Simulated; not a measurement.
# Ga3Mg3La3, r2SCAN: a self-consistent calculation at fixed positions

Program: an electronic-structure code (development build), plane waves with its own PAW datasets. The cell matches entry 7222781 of the Crystallography Open Database, at 1.034 times its volume per atom.

## Input

Lengths are in Å, energies in eV and positions fractional. Keys for the starting density, mixing and convergence are left out.

```yaml
crystal:
  lattice:
    - [7.68734722, 0.0, 0.0]
    - [-3.84367361, 6.65744292, 0.0]
    - [0.0, 0.0, 4.64759903]
  atoms:
    - { symbol: Ga, position: [0.3333, 0.6667, 0.5] }
    - { symbol: Ga, position: [0.6667, 0.3333, 0.5] }
    - { symbol: Ga, position: [0.0, 0.0, 0.0] }
    - { symbol: Mg, position: [0.2415, 0.0, 0.5] }
    - { symbol: Mg, position: [0.7585, 0.7585, 0.5] }
    - { symbol: Mg, position: [0.0, 0.2415, 0.5] }
    - { symbol: La, position: [0.57829, 0.0, 0.0] }
    - { symbol: La, position: [0.42171, 0.42171, 0.0] }
    - { symbol: La, position: [0.0, 0.57829, 0.0] }
kpoints:
  mp_grid: { grid: [3, 3, 4], shift: [0.0, 0.0, 0.0] }
magnetization:
  spin_polarized: false
scf:
  occupations: { method: fermi_dirac, width: 0.0377 }
hamiltonian:
  pseudopotentials: { kind: paw }
  xc: r2scan
basis:
  ecutwfc: 500
```

## Result

- Free energy: -35948.8827 eV per cell, -3994.3203 eV per atom (its zero depends on the PAW datasets)
- Energy extrapolated to zero smearing: -35948.8727 eV per cell
- Valence electrons: 102
- k-points at the start of the run: 12
- Spin: not polarised

Electrons near each atom are the smooth valence density's integral over a sphere (radii in Å: Ga 1.40, Mg 1.40, La 1.40). The spheres may overlap, only waves up to 11 Å⁻¹ are summed, and the values aren't ionic charges.

| Atom | Electrons |
|---|---|
| Ga 1 | 12.04 |
| Ga 2 | 12.04 |
| Ga 3 | 11.97 |
| Mg 4 | 8.87 |
| Mg 5 | 8.87 |
| Mg 6 | 8.87 |
| La 7 | 8.16 |
| La 8 | 8.16 |
| La 9 | 8.16 |

Long-wave Fourier components of the smooth valence density, as its integral over the cell times exp(-iG·r), in electrons:

| h k l | d, Å | Re | Im |
|---|---|---|---|
| 0 1 0 | 6.657 | 3.40 | 0.00 |
| 1 0 0 | 6.657 | 3.40 | 0.00 |
| 1 -1 0 | 6.657 | 3.39 | 0.00 |
| 0 0 1 | 4.648 | -15.6 | 0.00 |
| 1 1 0 | 3.844 | 17.4 | -4.81 |
| 1 -2 0 | 3.844 | 17.4 | -4.81 |
| 2 -1 0 | 3.844 | 17.4 | 4.81 |
| 0 1 1 | 3.811 | 7.67 | 0.00 |
| 0 1 -1 | 3.811 | 7.67 | 0.00 |
| 1 0 1 | 3.811 | 7.67 | 0.00 |
| 1 0 -1 | 3.811 | 7.67 | 0.00 |
| 1 -1 1 | 3.811 | 7.68 | 0.00 |
| 1 -1 -1 | 3.811 | 7.68 | 0.00 |
| 0 2 0 | 3.329 | 2.34 | 0.00 |

This state isn't known to be the ground state.
